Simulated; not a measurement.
# N8, PBE: a self-consistent calculation at fixed positions

Program: an electronic-structure code (development build), plane waves with its own PAW datasets. The cell is strained, with displaced atoms. It was generated, and needn't be a real material.

## Input

Lengths are in Å, energies in eV and positions fractional. Keys for the starting density, mixing and convergence are left out.

```yaml
crystal:
  lattice:
    - [5.64623113, -0.00025479, 0.00568421]
    - [-0.00025479, 5.64867718, -0.00525437]
    - [0.00568421, -0.00525437, 5.63164593]
  atoms:
    - { symbol: "N", position: [0.04900831, 0.05721256, 0.04404043] }
    - { symbol: "N", position: [0.42974884, 0.9418271, 0.55603938] }
    - { symbol: "N", position: [0.57234101, 0.46662213, 0.97757631] }
    - { symbol: "N", position: [0.92607067, 0.56060687, 0.44864068] }
    - { symbol: "N", position: [0.95790617, 0.98205256, 0.9533813] }
    - { symbol: "N", position: [0.55822975, 0.05827759, 0.4399853] }
    - { symbol: "N", position: [0.44865882, 0.55532339, 0.03483676] }
    - { symbol: "N", position: [0.05992887, 0.45175773, 0.56846554] }
kpoints:
  mp_grid: { grid: [3, 3, 3], shift: [0.5, 0.5, 0.0] }
magnetization:
  spin_polarized: false
scf:
  occupations: { method: fermi_dirac }
  lower_state_search: "off"
hamiltonian:
  pseudopotentials: { kind: paw }
  xc: pbe
basis:
  ecutwfc: 420
```

## Result

- Free energy: -3057.7508 eV per cell, -382.2188 eV per atom (its zero depends on the PAW datasets)
- Energy extrapolated to zero smearing: -3057.7508 eV per cell
- Valence electrons: 40
- k-points at the start of the run: 14
- Spin: not polarised

Electrons near each atom are the smooth valence density's integral over a sphere (radii in Å: N 1.02). The spheres may overlap, only waves up to 11 Å⁻¹ are summed, and the values aren't ionic charges.

| Atom | Electrons |
|---|---|
| N 1 | 6.64 |
| N 2 | 5.24 |
| N 3 | 6.30 |
| N 4 | 5.21 |
| N 5 | 6.64 |
| N 6 | 5.24 |
| N 7 | 6.30 |
| N 8 | 5.21 |

Long-wave Fourier components of the smooth valence density, as its integral over the cell times exp(-iG·r), in electrons:

| h k l | d, Å | Re | Im |
|---|---|---|---|
| 0 1 0 | 5.649 | 0.01 | -0.16 |
| 1 0 0 | 5.646 | 0.31 | 0.40 |
| 0 0 1 | 5.632 | 0.88 | 0.06 |
| 1 -1 0 | 3.994 | 0.67 | 0.07 |
| 1 1 0 | 3.993 | 1.24 | -2.27 |
| 0 1 -1 | 3.992 | 0.09 | -0.65 |
| 1 0 1 | 3.991 | 1.25 | 1.16 |
| 0 1 1 | 3.985 | -0.31 | -0.83 |
| 1 0 -1 | 3.983 | -0.79 | -0.68 |
| 1 -1 1 | 3.262 | 22.0 | 0.92 |
| 1 1 1 | 3.258 | 23.9 | -1.83 |
| 1 1 -1 | 3.257 | 22.8 | -1.24 |
| 1 -1 -1 | 3.253 | 23.8 | 1.85 |
| 0 2 0 | 2.824 | 19.8 | -2.47 |

This state isn't known to be the ground state.
